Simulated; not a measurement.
# OsRh3In2Mn2, PBE: a self-consistent calculation at fixed positions

Program: an electronic-structure code (development build), plane waves with its own PAW datasets. The cell is a crystal's, with a point defect. It was generated, and needn't be a real material.

## Input

Lengths are in Å, energies in eV and positions fractional. Keys for the starting density, mixing and convergence are left out.

```yaml
crystal:
  lattice:
    - [-3.116971, -0.017617, 3.165504]
    - [3.15757, -0.014527, 3.206102]
    - [0.00309, 6.20745, -0.032144]
  atoms:
    - { symbol: Os, position: [0.977857, 0.419193, 0.22047] }
    - { symbol: Rh, position: [0.564036, 0.980847, 0.724659] }
    - { symbol: Rh, position: [0.019963, 0.470053, 0.70319] }
    - { symbol: Rh, position: [0.419617, 0.98561, 0.252052] }
    - { symbol: In, position: [0.994655, 0.960759, 0.511326] }
    - { symbol: In, position: [0.547243, 0.486786, 0.966491] }
    - { symbol: Mn, position: [0.9884, 0.996665, 0.969029] }
    - { symbol: Mn, position: [0.575628, 0.548132, 0.428678] }
kpoints:
  mp_grid: { grid: [4, 4, 3], shift: [0.5, 0.5, 0.0] }
magnetization:
  spin_polarized: false
scf:
  occupations: { method: fermi_dirac }
  lower_state_search: "off"
hamiltonian:
  pseudopotentials: { kind: paw }
  xc: pbe
basis:
  ecutwfc: 420
```

## Result

- Free energy: -49582.9998 eV per cell, -6197.8750 eV per atom (its zero depends on the PAW datasets)
- Energy extrapolated to zero smearing: -49582.7882 eV per cell
- Valence electrons: 123
- k-points at the start of the run: 24
- Spin: not polarised

Electrons near each atom are the smooth valence density's integral over a sphere (radii in Å: Os 1.40, Rh 1.40, In 1.40, Mn 1.40). The spheres may overlap, only waves up to 11 Å⁻¹ are summed, and the values aren't ionic charges.

| Atom | Electrons |
|---|---|
| Os 1 | 14.93 |
| Rh 2 | 16.45 |
| Rh 3 | 16.35 |
| Rh 4 | 16.35 |
| In 5 | 12.10 |
| In 6 | 11.80 |
| Mn 7 | 14.60 |
| Mn 8 | 14.86 |

Long-wave Fourier components of the smooth valence density, as its integral over the cell times exp(-iG·r), in electrons:

| h k l | d, Å | Re | Im |
|---|---|---|---|
| 0 0 1 | 6.207 | -3.57 | 0.55 |
| 0 1 0 | 4.499 | 3.37 | -0.05 |
| 1 0 0 | 4.442 | 2.94 | 8.64 |
| 0 1 -1 | 3.654 | 5.70 | -9.53 |
| 0 1 1 | 3.632 | 2.02 | -3.02 |
| 1 0 -1 | 3.626 | 10.1 | -8.02 |
| 1 0 1 | 3.599 | -2.23 | 4.66 |
| 1 1 0 | 3.186 | -5.20 | -15.8 |
| 1 -1 0 | 3.137 | -3.06 | 2.05 |
| 0 0 2 | 3.104 | -8.16 | 1.71 |
| 1 1 -1 | 2.846 | 23.0 | 6.18 |
| 1 1 1 | 2.822 | -9.31 | -0.95 |
| 1 -1 -1 | 2.801 | 12.6 | 1.27 |
| 1 -1 1 | 2.799 | -6.03 | -1.44 |

This state isn't known to be the ground state.
